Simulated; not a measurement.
# F6TiRb2K, a composed functional: a self-consistent calculation at fixed positions

Program: an electronic-structure code (development build), plane waves with its own PAW datasets. The cell matches entry 1540114 of the Crystallography Open Database, at 0.976 times its volume per atom.

## Input

Lengths are in Å, energies in eV and positions fractional. Keys for the starting density, mixing and convergence are left out.

```yaml
crystal:
  lattice:
    - [0.0, 4.418332, 4.418332]
    - [4.418332, 0.0, 4.418332]
    - [4.418332, 4.418332, 0.0]
  atoms:
    - { symbol: F, position: [0.7807, 0.2193, 0.2193] }
    - { symbol: F, position: [0.2193, 0.7807, 0.2193] }
    - { symbol: F, position: [0.2193, 0.7807, 0.7807] }
    - { symbol: F, position: [0.7807, 0.2193, 0.7807] }
    - { symbol: F, position: [0.2193, 0.2193, 0.7807] }
    - { symbol: F, position: [0.7807, 0.7807, 0.2193] }
    - { symbol: Ti, position: [0.0, 0.0, 0.0] }
    - { symbol: Rb, position: [0.25, 0.25, 0.25] }
    - { symbol: Rb, position: [0.75, 0.75, 0.75] }
    - { symbol: K, position: [0.5, 0.5, 0.5] }
kpoints:
  mp_grid: { grid: [4, 4, 4], shift: [0.0, 0.0, 0.0] }
magnetization:
  spin_polarized: false
scf:
  occupations: { method: gaussian, width: 0.0748 }
  lower_state_search: "off"
hamiltonian:
  pseudopotentials: { kind: paw }
  xc: { exchange: r2scan, correlation: pbe }
basis:
  ecutwfc: 500
```

## Result

- Free energy: -15475.7993 eV per cell, -1547.5799 eV per atom (its zero depends on the PAW datasets)
- Energy extrapolated to zero smearing: -15475.7660 eV per cell
- Valence electrons: 81
- k-points at the start of the run: 8
- Spin: not polarised

Electrons near each atom are the smooth valence density's integral over a sphere (radii in Å: F 0.96, Ti 1.40, Rb 1.40, K 1.40). The spheres may overlap, only waves up to 11 Å⁻¹ are summed, and the values aren't ionic charges.

| Atom | Electrons |
|---|---|
| F 1 | 6.78 |
| F 2 | 6.78 |
| F 3 | 6.78 |
| F 4 | 6.78 |
| F 5 | 6.78 |
| F 6 | 6.78 |
| Ti 7 | 11.91 |
| Rb 8 | 7.46 |
| Rb 9 | 7.46 |
| K 10 | 7.96 |

Long-wave Fourier components of the smooth valence density, as its integral over the cell times exp(-iG·r), in electrons:

| h k l | d, Å | Re | Im |
|---|---|---|---|
| 0 0 1 | 5.102 | 10.1 | 0.00 |
| 0 1 0 | 5.102 | 10.1 | 0.00 |
| 1 0 0 | 5.102 | 10.1 | 0.00 |
| 1 1 1 | 5.102 | 10.1 | 0.00 |
| 0 1 1 | 4.418 | 17.4 | 0.00 |
| 1 0 1 | 4.418 | 17.4 | 0.00 |
| 1 1 0 | 4.418 | 17.4 | 0.00 |
| 1 2 1 | 3.124 | 11.8 | 0.00 |
| 2 1 1 | 3.124 | 11.8 | 0.00 |
| 0 1 -1 | 3.124 | 11.8 | 0.00 |
| 1 0 -1 | 3.124 | 11.8 | 0.00 |
| 1 1 2 | 3.124 | 11.8 | 0.00 |
| 1 -1 0 | 3.124 | 11.8 | 0.00 |
| 0 1 2 | 2.664 | 0.34 | 0.00 |

This state isn't known to be the ground state.
